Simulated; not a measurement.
# Bi4La2Au2, a composed functional: a self-consistent calculation at fixed positions

Program: an electronic-structure code (development build), plane waves with its own PAW datasets. The cell is disordered. It was generated, and needn't be a real material.

## Input

Lengths are in Å, energies in eV and positions fractional. Keys for the starting density, mixing and convergence are left out.

```yaml
crystal:
  lattice:
    - [5.988136, -0.418071, -0.242237]
    - [1.309582, 6.363397, -0.973487]
    - [0.265816, 0.635205, 5.855637]
  atoms:
    - { symbol: Bi, position: [0.692336, 0.477049, 0.350776] }
    - { symbol: Bi, position: [0.375675, 0.114505, 0.692688] }
    - { symbol: La, position: [0.682556, 0.014101, 0.134799] }
    - { symbol: La, position: [0.214866, 0.774281, 0.333992] }
    - { symbol: Bi, position: [0.465605, 0.568951, 0.855677] }
    - { symbol: Bi, position: [0.874144, 0.12772, 0.639169] }
    - { symbol: Au, position: [0.913516, 0.632878, 0.733074] }
    - { symbol: Au, position: [0.148101, 0.300143, 0.319331] }
kpoints:
  mp_grid: { grid: [3, 3, 3], shift: [0.5, 0.5, 0.5] }
magnetization:
  spin_polarized: false
scf:
  occupations: { method: cold, width: 0.1741 }
  lower_state_search: "off"
hamiltonian:
  pseudopotentials: { kind: paw }
  xc: { exchange: r2scan, correlation: pbe }
basis:
  ecutwfc: 500
```

## Result

- Free energy: -88489.0320 eV per cell, -11061.1290 eV per atom (its zero depends on the PAW datasets)
- Energy extrapolated to zero smearing: -88489.0376 eV per cell
- Valence electrons: 120
- k-points at the start of the run: 14
- Spin: not polarised

Electrons near each atom are the smooth valence density's integral over a sphere (radii in Å: Bi 1.40, La 1.40, Au 1.40). The spheres may overlap, only waves up to 11 Å⁻¹ are summed, and the values aren't ionic charges.

| Atom | Electrons |
|---|---|
| Bi 1 | 12.95 |
| Bi 2 | 12.95 |
| La 3 | 8.22 |
| La 4 | 8.23 |
| Bi 5 | 12.85 |
| Bi 6 | 13.00 |
| Au 7 | 17.81 |
| Au 8 | 17.88 |

Long-wave Fourier components of the smooth valence density, as its integral over the cell times exp(-iG·r), in electrons:

| h k l | d, Å | Re | Im |
|---|---|---|---|
| 0 1 0 | 6.503 | -12.7 | -10.1 |
| 1 0 0 | 5.951 | 6.02 | 3.73 |
| 0 0 1 | 5.893 | -19.5 | 9.44 |
| 1 1 0 | 4.725 | -8.48 | -6.61 |
| 0 1 -1 | 4.442 | 10.6 | 9.55 |
| 0 1 1 | 4.295 | -12.0 | 15.1 |
| 1 0 1 | 4.191 | -22.0 | 0.47 |
| 1 0 -1 | 4.183 | -5.24 | 2.54 |
| 1 -1 0 | 4.118 | 6.54 | -3.08 |
| 1 1 -1 | 3.728 | 11.6 | 11.1 |
| 1 1 1 | 3.646 | -5.12 | 5.85 |
| 1 -1 1 | 3.412 | 15.5 | 6.12 |
| 1 -1 -1 | 3.340 | -12.7 | 6.77 |
| 0 2 0 | 3.252 | 3.31 | -25.9 |

This state isn't known to be the ground state.
